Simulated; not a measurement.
# S4Ta2, PBE: a self-consistent calculation at fixed positions

Program: an electronic-structure code (development build), plane waves with its own PAW datasets. The cell is strained, with displaced atoms. It was generated, and needn't be a real material.

## Input

Lengths are in Å, energies in eV and positions fractional. Keys for the starting density, mixing and convergence are left out.

```yaml
crystal:
  lattice:
    - [1.659188, 2.897365, -0.001264]
    - [-1.690026, 2.91517, 0.015318]
    - [-0.090362, 0.044218, 18.148733]
  atoms:
    - { symbol: S, position: [0.995984, 0.002369, 0.166999] }
    - { symbol: S, position: [0.982008, 0.008847, 0.333512] }
    - { symbol: S, position: [0.989577, 0.979143, 0.666943] }
    - { symbol: S, position: [0.005482, 0.994373, 0.836164] }
    - { symbol: Ta, position: [0.665935, 0.674405, 0.251599] }
    - { symbol: Ta, position: [0.360491, 0.309634, 0.750132] }
kpoints:
  mp_grid: { grid: [6, 6, 1], shift: [0.5, 0.0, 0.5] }
magnetization:
  spin_polarized: false
scf:
  occupations: { method: fermi_dirac, width: 0.0255 }
  lower_state_search: "off"
hamiltonian:
  pseudopotentials: { kind: paw }
  xc: pbe
basis:
  ecutwfc: 420
```

## Result

- Free energy: -23478.9631 eV per cell, -3913.1605 eV per atom (its zero depends on the PAW datasets)
- Energy extrapolated to zero smearing: -23478.9582 eV per cell
- Valence electrons: 50
- k-points at the start of the run: 18
- Spin: not polarised

Electrons near each atom are the smooth valence density's integral over a sphere (radii in Å: S 1.32, Ta 1.40). The spheres may overlap, only waves up to 11 Å⁻¹ are summed, and the values aren't ionic charges.

| Atom | Electrons |
|---|---|
| S 1 | 5.48 |
| S 2 | 5.53 |
| S 3 | 5.51 |
| S 4 | 5.46 |
| Ta 5 | 11.37 |
| Ta 6 | 11.34 |

Long-wave Fourier components of the smooth valence density, as its integral over the cell times exp(-iG·r), in electrons:

| h k l | d, Å | Re | Im |
|---|---|---|---|
| 0 0 1 | 18.148 | -0.03 | -0.05 |
| 0 0 2 | 9.074 | -34.5 | 0.38 |
| 0 0 3 | 6.049 | 0.30 | 0.24 |
| 0 0 4 | 4.537 | 10.1 | -0.21 |
| 0 0 5 | 3.630 | -0.61 | -0.13 |
| 0 0 6 | 3.025 | -2.59 | 0.07 |
| 0 1 0 | 2.915 | 4.85 | -0.02 |
| 1 1 0 | 2.906 | 3.56 | 0.88 |
| 1 0 0 | 2.889 | 2.73 | 1.03 |
| 0 1 1 | 2.883 | 10.9 | 0.41 |
| 0 1 -1 | 2.873 | -10.7 | -0.66 |
| 1 1 1 | 2.872 | -10.8 | 0.05 |
| 1 1 -1 | 2.867 | 11.0 | -0.53 |
| 1 0 -1 | 2.855 | -10.2 | 0.57 |

This state isn't known to be the ground state.
